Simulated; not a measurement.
# I8Zn4, r2SCAN: a self-consistent calculation at fixed positions

Program: an electronic-structure code (development build), plane waves with its own PAW datasets. The cell is a crystal's, with a point defect. It was generated, and needn't be a real material. It carries a charge of -2 e.

## Input

Lengths are in Å, energies in eV and positions fractional. Keys for the starting density, mixing and convergence are left out.

```yaml
crystal:
  lattice:
    - [6.221961, 3.56433, -0.02684]
    - [-4.180153, 7.184396, -0.038088]
    - [2.059642, 3.539087, 6.597481]
  atoms:
    - { symbol: I, position: [0.997493, 0.985483, 0.009475] }
    - { symbol: Zn, position: [0.036575, 0.525204, 0.001724] }
    - { symbol: Zn, position: [0.518208, 0.748443, 0.009232] }
    - { symbol: Zn, position: [0.483709, 0.250938, 0.987901] }
    - { symbol: I, position: [0.0477, 0.185574, 0.264161] }
    - { symbol: I, position: [0.050152, 0.70028, 0.225306] }
    - { symbol: I, position: [0.569546, 0.950708, 0.196122] }
    - { symbol: Zn, position: [0.52774, 0.449729, 0.259279] }
    - { symbol: I, position: [0.449251, 0.557217, 0.753426] }
    - { symbol: I, position: [0.445577, 0.072373, 0.751972] }
    - { symbol: I, position: [0.940727, 0.322722, 0.769544] }
    - { symbol: I, position: [0.972597, 0.807171, 0.755184] }
kpoints:
  mp_grid: { grid: [3, 3, 3], shift: [0.0, 0.5, 0.0] }
magnetization:
  spin_polarized: false
scf:
  occupations: { method: gaussian, width: 0.0121 }
  lower_state_search: "off"
hamiltonian:
  pseudopotentials: { kind: paw }
  xc: r2scan
total_charge: -2
basis:
  ecutwfc: 500
```

## Result

- Free energy: -73508.3048 eV per cell, -6125.6921 eV per atom (its zero depends on the PAW datasets)
- Energy extrapolated to zero smearing: -73508.3047 eV per cell
- Valence electrons: 186
- k-points at the start of the run: 14
- Spin: not polarised

Electrons near each atom are the smooth valence density's integral over a sphere (radii in Å: I 1.40, Zn 1.40). The spheres may overlap, only waves up to 11 Å⁻¹ are summed, and the values aren't ionic charges.

| Atom | Electrons |
|---|---|
| I 1 | 15.41 |
| Zn 2 | 11.15 |
| Zn 3 | 11.13 |
| Zn 4 | 11.09 |
| I 5 | 15.16 |
| I 6 | 15.25 |
| I 7 | 15.27 |
| Zn 8 | 10.94 |
| I 9 | 15.18 |
| I 10 | 15.20 |
| I 11 | 15.15 |
| I 12 | 15.21 |

Long-wave Fourier components of the smooth valence density, as the integral over the cell of the density times exp(-iG·r), in electrons:

| h k l | d, Å | Re | Im |
|---|---|---|---|
| 0 1 0 | 7.951 | 7.69 | 4.14 |
| 0 0 1 | 6.620 | 55.8 | 4.25 |
| 1 0 0 | 6.325 | 8.47 | -4.59 |
| 1 0 1 | 6.285 | 3.17 | -5.38 |
| 0 1 1 | 6.023 | 10.3 | 0.15 |
| 1 -1 0 | 5.335 | 3.61 | -0.19 |
| 1 1 1 | 5.289 | -2.21 | 10.1 |
| 1 1 0 | 4.638 | 1.51 | 9.05 |
| 1 -1 1 | 4.636 | 7.35 | -1.93 |
| 0 1 -1 | 4.485 | 3.01 | 12.1 |
| 0 2 0 | 3.976 | 1.32 | -4.22 |
| 0 2 1 | 3.955 | -0.24 | 2.29 |
| 1 -1 -1 | 3.797 | -8.57 | 4.32 |
| 1 0 -1 | 3.771 | 0.74 | 3.85 |

This state isn't known to be the ground state.
